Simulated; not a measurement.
# CoPd3, r2SCAN with spin-orbit coupling: a self-consistent calculation at fixed positions

Program: an electronic-structure code (development build), plane waves with its own PAW datasets. The cell is a known structure type with other elements put in, at an estimated volume. It was generated, and needn't be a real material.

## Input

Lengths are in Å, energies in eV and positions fractional. Keys for the starting density, mixing and convergence are left out.

```yaml
crystal:
  lattice:
    - [3.746381, 0.0, 0.0]
    - [0.0, 3.746381, 0.0]
    - [0.0, 0.0, 3.746381]
  atoms:
    - { symbol: Co, position: [0.0, 0.0, 0.0] }
    - { symbol: Pd, position: [0.0, 0.5, 0.5] }
    - { symbol: Pd, position: [0.5, 0.0, 0.5] }
    - { symbol: Pd, position: [0.5, 0.5, 0.0] }
kpoints:
  mp_grid: { grid: [5, 5, 5], shift: [0.0, 0.0, 0.0] }
magnetization:
  noncollinear: true
  spin_orbit: true
scf:
  occupations: { method: fermi_dirac }
hamiltonian:
  pseudopotentials: { kind: paw_fr }
  xc: r2scan
basis:
  ecutwfc: 500
```

## Result

- Free energy: -26064.5356 eV per cell, -6516.1339 eV per atom (its zero depends on the PAW datasets)
- Energy extrapolated to zero smearing: -26064.4055 eV per cell
- Valence electrons: 71
- k-points at the start of the run: 10
- Spin: spinor wavefunctions, with every site's spin moment under 0.01 μB

Electrons near each atom are the smooth valence density's integral over a sphere (radii in Å: Co 1.39, Pd 1.40). The spheres may overlap, only waves up to 11 Å⁻¹ are summed, and the values aren't ionic charges.

| Atom | Electrons |
|---|---|
| Co 1 | 16.73 |
| Pd 2 | 17.59 |
| Pd 3 | 17.59 |
| Pd 4 | 17.59 |

Long-wave Fourier components of the smooth valence density, as its integral over the cell times exp(-iG·r), in electrons:

| h k l | d, Å | Re | Im |
|---|---|---|---|
| 0 0 1 | 3.746 | 0.39 | 0.00 |
| 0 1 0 | 3.746 | 0.39 | 0.00 |
| 1 0 0 | 3.746 | 0.39 | 0.00 |
| 0 1 1 | 2.649 | 1.30 | 0.00 |
| 0 1 -1 | 2.649 | 1.30 | 0.00 |
| 1 0 1 | 2.649 | 1.30 | 0.00 |
| 1 0 -1 | 2.649 | 1.30 | 0.00 |
| 1 1 0 | 2.649 | 1.30 | 0.00 |
| 1 -1 0 | 2.649 | 1.30 | 0.00 |
| 1 1 1 | 2.163 | 35.0 | 0.00 |
| 1 1 -1 | 2.163 | 35.0 | 0.00 |
| 1 -1 1 | 2.163 | 35.0 | 0.00 |
| 1 -1 -1 | 2.163 | 35.0 | 0.00 |
| 0 0 2 | 1.873 | 29.0 | 0.00 |

A later search on this cell and these settings reached a state 219 meV per atom lower, so the state above isn't the ground state.
